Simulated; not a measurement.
# Si16Ge16, PBEsol: a self-consistent calculation at fixed positions

Program: an electronic-structure code (development build), plane waves with its own PAW datasets. The cell is a crystal's, with a point defect. It was generated, and needn't be a real material.

## Input

Lengths are in Å, energies in eV and positions fractional. Keys for the starting density, mixing and convergence are left out.

```yaml
crystal:
  lattice:
    - [10.181125, 3.431109, -0.001267]
    - [0.137581, 6.466591, 0.066932]
    - [-0.02851, 0.078991, 8.477028]
  atoms:
    - { symbol: Si, position: [0.603396, 0.292629, 0.183536] }
    - { symbol: Si, position: [0.621233, 0.338924, 0.674562] }
    - { symbol: Si, position: [0.627054, 0.794657, 0.213384] }
    - { symbol: Si, position: [0.644289, 0.774478, 0.716106] }
    - { symbol: Si, position: [0.881978, 0.386812, 0.447269] }
    - { symbol: Si, position: [0.91999, 0.416486, 0.943312] }
    - { symbol: Si, position: [0.872552, 0.938411, 0.447347] }
    - { symbol: Si, position: [0.87349, 0.934381, 0.974597] }
    - { symbol: Ge, position: [0.113448, 0.059128, 0.104219] }
    - { symbol: Si, position: [0.123536, 0.075967, 0.571741] }
    - { symbol: Si, position: [0.109249, 0.583013, 0.073089] }
    - { symbol: Si, position: [0.109302, 0.565212, 0.560108] }
    - { symbol: Si, position: [0.39205, 0.182707, 0.316498] }
    - { symbol: Si, position: [0.361544, 0.177743, 0.851748] }
    - { symbol: Si, position: [0.416663, 0.646228, 0.300926] }
    - { symbol: Si, position: [0.333871, 0.700994, 0.821045] }
    - { symbol: Ge, position: [0.832341, 0.211634, 0.264491] }
    - { symbol: Si, position: [0.825397, 0.259578, 0.785678] }
    - { symbol: Ge, position: [0.849144, 0.696497, 0.293929] }
    - { symbol: Ge, position: [0.861416, 0.697292, 0.783614] }
    - { symbol: Ge, position: [0.631635, 0.107687, 0.985544] }
    - { symbol: Ge, position: [0.635843, 0.058954, 0.487649] }
    - { symbol: Ge, position: [0.651319, 0.548095, 0.979219] }
    - { symbol: Ge, position: [0.64205, 0.541285, 0.523718] }
    - { symbol: Ge, position: [0.363198, 0.464036, 0.490286] }
    - { symbol: Ge, position: [0.352177, 0.417883, 0.988123] }
    - { symbol: Ge, position: [0.36087, 0.978557, 0.484798] }
    - { symbol: Ge, position: [0.356137, 0.935557, 0.98571] }
    - { symbol: Ge, position: [0.124077, 0.351648, 0.264868] }
    - { symbol: Ge, position: [0.12303, 0.337204, 0.7261] }
    - { symbol: Ge, position: [0.156737, 0.819417, 0.239023] }
    - { symbol: Ge, position: [0.159951, 0.758136, 0.764386] }
kpoints:
  mp_grid: { grid: [2, 3, 2], shift: [0.5, 0.5, 0.5] }
magnetization:
  spin_polarized: false
scf:
  occupations: { method: fermi_dirac }
  lower_state_search: "off"
hamiltonian:
  pseudopotentials: { kind: paw }
  xc: pbesol
basis:
  ecutwfc: 420
```

## Result

- Free energy: -77963.9029 eV per cell, -2436.3720 eV per atom (its zero depends on the PAW datasets)
- Energy extrapolated to zero smearing: -77963.6518 eV per cell
- Valence electrons: 288
- k-points at the start of the run: 6
- Spin: not polarised

Electrons near each atom are the smooth valence density's integral over a sphere (radii in Å: Si 1.40, Ge 1.40). The spheres may overlap, only waves up to 11 Å⁻¹ are summed, and the values aren't ionic charges.

| Atom | Electrons |
|---|---|
| Si 1 | 3.67 |
| Si 2 | 4.08 |
| Si 3 | 3.15 |
| Si 4 | 3.45 |
| Si 5 | 3.62 |
| Si 6 | 3.61 |
| Si 7 | 3.62 |
| Si 8 | 3.30 |
| Ge 9 | 13.77 |
| Si 10 | 3.38 |
| Si 11 | 3.56 |
| Si 12 | 3.73 |
| Si 13 | 3.68 |
| Si 14 | 4.30 |
| Si 15 | 3.42 |
| Si 16 | 4.39 |
| Ge 17 | 13.35 |
| Si 18 | 3.53 |
| Ge 19 | 13.37 |
| Ge 20 | 13.37 |
| Ge 21 | 13.21 |
| Ge 22 | 13.04 |
| Ge 23 | 12.92 |
| Ge 24 | 13.61 |
| Ge 25 | 13.16 |
| Ge 26 | 13.50 |
| Ge 27 | 13.17 |
| Ge 28 | 13.53 |
| Ge 29 | 13.12 |
| Ge 30 | 13.52 |
| Ge 31 | 13.78 |
| Ge 32 | 13.56 |

Long-wave Fourier components of the smooth valence density, as the integral over the cell of the density times exp(-iG·r), in electrons:

| h k l | d, Å | Re | Im |
|---|---|---|---|
| 1 0 0 | 10.106 | -0.43 | -12.2 |
| 0 0 1 | 8.476 | 6.00 | -13.6 |
| 1 0 -1 | 6.518 | 2.64 | 1.65 |
| 1 0 1 | 6.470 | 8.50 | -17.5 |
| 1 1 0 | 6.229 | -4.14 | -0.54 |
| 0 1 0 | 6.083 | -6.81 | -0.24 |
| 1 1 1 | 5.060 | 1.59 | -16.1 |
| 2 0 0 | 5.053 | -37.7 | -20.5 |
| 0 1 1 | 4.992 | -4.89 | -16.8 |
| 1 1 -1 | 4.979 | 15.7 | 7.82 |
| 0 1 -1 | 4.894 | 21.6 | 15.8 |
| 2 1 0 | 4.762 | -12.9 | -11.9 |
| 1 -1 0 | 4.571 | -1.23 | -16.0 |
| 2 0 -1 | 4.354 | -6.56 | -7.18 |

This state isn't known to be the ground state.
